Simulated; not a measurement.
# Zr2N2Br2, PBE: a self-consistent calculation at fixed positions

Program: an electronic-structure code (development build), plane waves with its own PAW datasets. The cell is strained, with displaced atoms. It was generated, and needn't be a real material.

## Input

Lengths are in Å, energies in eV and positions fractional. Keys for the starting density, mixing and convergence are left out.

```yaml
crystal:
  lattice:
    - [4.18613, -0.002319, -0.000749]
    - [-0.002018, 3.639454, -0.002259]
    - [-0.001584, -0.00549, 8.842097]
  atoms:
    - { symbol: Zr, position: [0.998646, 0.524773, 0.101682] }
    - { symbol: Zr, position: [0.528663, 0.99628, 0.898837] }
    - { symbol: "N", position: [0.03765, 0.944953, 0.924987] }
    - { symbol: "N", position: [0.459401, 0.517094, 0.024976] }
    - { symbol: Br, position: [0.001477, 0.075632, 0.376033] }
    - { symbol: Br, position: [0.471892, 0.551641, 0.645801] }
kpoints:
  mp_grid: { grid: [4, 5, 2], shift: [0.5, 0.5, 0.5] }
magnetization:
  spin_polarized: false
scf:
  occupations: { method: fermi_dirac }
  lower_state_search: "off"
hamiltonian:
  pseudopotentials: { kind: paw }
  xc: pbe
basis:
  ecutwfc: 420
```

## Result

- Free energy: -14709.8282 eV per cell, -2451.6380 eV per atom (its zero depends on the PAW datasets)
- Energy extrapolated to zero smearing: -14709.8282 eV per cell
- Valence electrons: 48
- k-points at the start of the run: 20
- Spin: not polarised

Electrons near each atom are the smooth valence density's integral over a sphere (radii in Å: Zr 1.40, N 1.02, Br 1.40). The spheres may overlap, only waves up to 11 Å⁻¹ are summed, and the values aren't ionic charges.

| Atom | Electrons |
|---|---|
| Zr 1 | 10.01 |
| Zr 2 | 10.29 |
| N 3 | 4.89 |
| N 4 | 5.00 |
| Br 5 | 5.99 |
| Br 6 | 6.06 |

Long-wave Fourier components of the smooth valence density, as its integral over the cell times exp(-iG·r), in electrons:

| h k l | d, Å | Re | Im |
|---|---|---|---|
| 0 0 1 | 8.842 | 17.9 | 2.05 |
| 0 0 2 | 4.421 | 10.3 | 2.37 |
| 1 0 0 | 4.186 | 0.16 | -1.42 |
| 1 0 -1 | 3.784 | -0.81 | 11.8 |
| 1 0 1 | 3.783 | -0.67 | -12.5 |
| 0 1 0 | 3.639 | -0.36 | 2.53 |
| 0 1 -1 | 3.367 | 1.43 | -2.17 |
| 0 1 1 | 3.364 | -2.71 | 8.07 |
| 1 0 -2 | 3.040 | 0.55 | 0.96 |
| 1 0 2 | 3.039 | -1.55 | -2.60 |
| 0 0 3 | 2.947 | 4.61 | 0.91 |
| 0 1 -2 | 2.812 | -2.41 | -17.2 |
| 0 1 2 | 2.808 | 1.17 | 19.5 |
| 1 -1 0 | 2.748 | -0.43 | 1.80 |

This state isn't known to be the ground state.
